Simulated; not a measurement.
# Te4Dy2, PBE +U: a self-consistent calculation at fixed positions

Program: an electronic-structure code (development build), plane waves with its own PAW datasets. The cell is a known structure type with other elements put in, at an estimated volume. It was generated, and needn't be a real material.

## Input

Lengths are in Å, energies in eV and positions fractional. Keys for the starting density, mixing and convergence are left out.

```yaml
crystal:
  lattice:
    - [4.50628372, 0.0, 0.0]
    - [0.0, 4.50628372, 0.0]
    - [0.0, 0.0, 9.09232552]
  atoms:
    - { symbol: Te, position: [0.0, 0.0, 0.0] }
    - { symbol: Te, position: [0.5, 0.5, 0.0] }
    - { symbol: Te, position: [0.5, 0.0, 0.625] }
    - { symbol: Te, position: [0.0, 0.5, 0.375] }
    - { symbol: Dy, position: [0.5, 0.0, 0.26], spin: 5.0 }
    - { symbol: Dy, position: [0.0, 0.5, 0.74], spin: 5.0 }
kpoints:
  mp_grid: { grid: [4, 4, 2], shift: [0.5, 0.5, 0.0] }
magnetization:
  spin_polarized: true
scf:
  occupations: { method: fermi_dirac }
hamiltonian:
  pseudopotentials: { kind: paw }
  xc: pbe
  hubbard:
    projectors: all-electron-ortho-atomic
    sites: [{ species: Dy, l: f, u: 3.86, j: 0.95 }]
basis:
  ecutwfc: 420
```

## Result

- Free energy: -49138.1634 eV per cell, -8189.6939 eV per atom (its zero depends on the PAW datasets)
- Energy extrapolated to zero smearing: -49138.0592 eV per cell
- Valence electrons: 104
- k-points at the start of the run: 16 (the crystal's symmetry wasn't imposed)
- Spin: collinear
- Total spin moment of the cell: about 8.9 μB

Electrons near each atom are the smooth valence density's integral over a sphere (radii in Å: Te 1.40, Dy 1.40). The spheres may overlap, only waves up to 11 Å⁻¹ are summed, and the values aren't ionic charges. The spin moments are the program's own, from other spheres that don't overlap.

| Atom | Electrons | Spin moment, μB |
|---|---|---|
| Te 1 | 14.08 | -0.01 |
| Te 2 | 14.08 | -0.01 |
| Te 3 | 14.09 | 0.01 |
| Te 4 | 14.09 | 0.01 |
| Dy 5 | 17.78 | 4.42 |
| Dy 6 | 17.78 | 4.42 |

Long-wave Fourier components of the smooth valence density, as its integral over the cell times exp(-iG·r), in electrons:

| h k l | d, Å | Re | Im |
|---|---|---|---|
| 0 0 1 | 9.092 | 6.24 | 0.00 |
| 0 0 2 | 4.546 | -6.78 | 0.00 |
| 0 1 1 | 4.038 | 0.01 | -13.4 |
| 0 1 -1 | 4.038 | -0.01 | 13.4 |
| 1 0 1 | 4.038 | 0.00 | 13.4 |
| 1 0 -1 | 4.038 | 0.00 | -13.4 |
| 0 1 2 | 3.200 | 0.00 | -16.6 |
| 0 1 -2 | 3.200 | 0.00 | 16.6 |
| 1 0 2 | 3.200 | 0.00 | 16.6 |
| 1 0 -2 | 3.200 | 0.00 | -16.6 |
| 1 1 0 | 3.186 | -26.3 | 0.00 |
| 1 -1 0 | 3.186 | -26.3 | 0.01 |
| 0 0 3 | 3.031 | 36.9 | 0.00 |
| 1 1 1 | 3.007 | 33.7 | 0.00 |

This state isn't known to be the ground state. An open f shell has many self-consistent states, and a run often ends in a higher one.
